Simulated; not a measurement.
# F6MgPd, PBEsol: a self-consistent calculation at fixed positions

Program: an electronic-structure code (development build), plane waves with its own PAW datasets. The cell is strained, with displaced atoms. It was generated, and needn't be a real material.

## Input

Lengths are in Å, energies in eV and positions fractional. Keys for the starting density, mixing and convergence are left out.

```yaml
crystal:
  lattice:
    - [2.515134, 4.276567, -0.039771]
    - [-2.375511, 4.195955, -0.0328]
    - [-0.052831, -2.861979, 4.424643]
  atoms:
    - { symbol: F, position: [0.259949, 0.573758, 0.75224] }
    - { symbol: F, position: [0.954474, 0.21226, 0.823318] }
    - { symbol: F, position: [0.609303, 0.89189, 0.736594] }
    - { symbol: F, position: [0.756629, 0.347954, 0.216448] }
    - { symbol: F, position: [0.097353, 0.728377, 0.19399] }
    - { symbol: F, position: [0.367363, 0.130405, 0.241024] }
    - { symbol: Mg, position: [0.480918, 0.54567, 0.512224] }
    - { symbol: Pd, position: [0.041944, 0.974317, 0.982908] }
kpoints:
  mp_grid: { grid: [5, 5, 4], shift: [0.0, 0.0, 0.0] }
magnetization:
  spin_polarized: false
scf:
  occupations: { method: fermi_dirac }
  lower_state_search: "off"
hamiltonian:
  pseudopotentials: { kind: paw }
  xc: pbesol
basis:
  ecutwfc: 420
```

## Result

- Free energy: -13616.5983 eV per cell, -1702.0748 eV per atom (its zero depends on the PAW datasets)
- Energy extrapolated to zero smearing: -13616.5958 eV per cell
- Valence electrons: 70
- k-points at the start of the run: 51
- Spin: not polarised

Electrons near each atom are the smooth valence density's integral over a sphere (radii in Å: F 0.96, Mg 1.40, Pd 1.40). The spheres may overlap, only waves up to 11 Å⁻¹ are summed, and the values aren't ionic charges.

| Atom | Electrons |
|---|---|
| F 1 | 6.77 |
| F 2 | 7.25 |
| F 3 | 6.74 |
| F 4 | 6.69 |
| F 5 | 6.81 |
| F 6 | 6.80 |
| Mg 7 | 10.08 |
| Pd 8 | 20.19 |

Long-wave Fourier components of the smooth valence density, as its integral over the cell times exp(-iG·r), in electrons:

| h k l | d, Å | Re | Im |
|---|---|---|---|
| 0 0 1 | 4.400 | 12.1 | 1.86 |
| 1 0 0 | 4.072 | 7.19 | -6.92 |
| 1 1 -1 | 4.052 | 8.20 | -1.61 |
| 0 1 0 | 3.973 | 6.29 | 1.70 |
| 1 0 -1 | 3.618 | 24.7 | -2.23 |
| 0 1 -1 | 3.538 | 24.0 | -3.59 |
| 1 1 0 | 3.536 | 21.3 | -0.90 |
| 1 1 -2 | 2.625 | 11.7 | -5.91 |
| 1 0 1 | 2.603 | 19.3 | -1.74 |
| 0 1 1 | 2.581 | 11.3 | -0.96 |
| 2 1 -1 | 2.480 | 0.56 | -4.28 |
| 1 -1 0 | 2.444 | 4.63 | 1.73 |
| 1 2 -1 | 2.410 | -0.66 | -4.75 |
| 1 0 -2 | 2.260 | 3.39 | -5.52 |

This state isn't known to be the ground state.
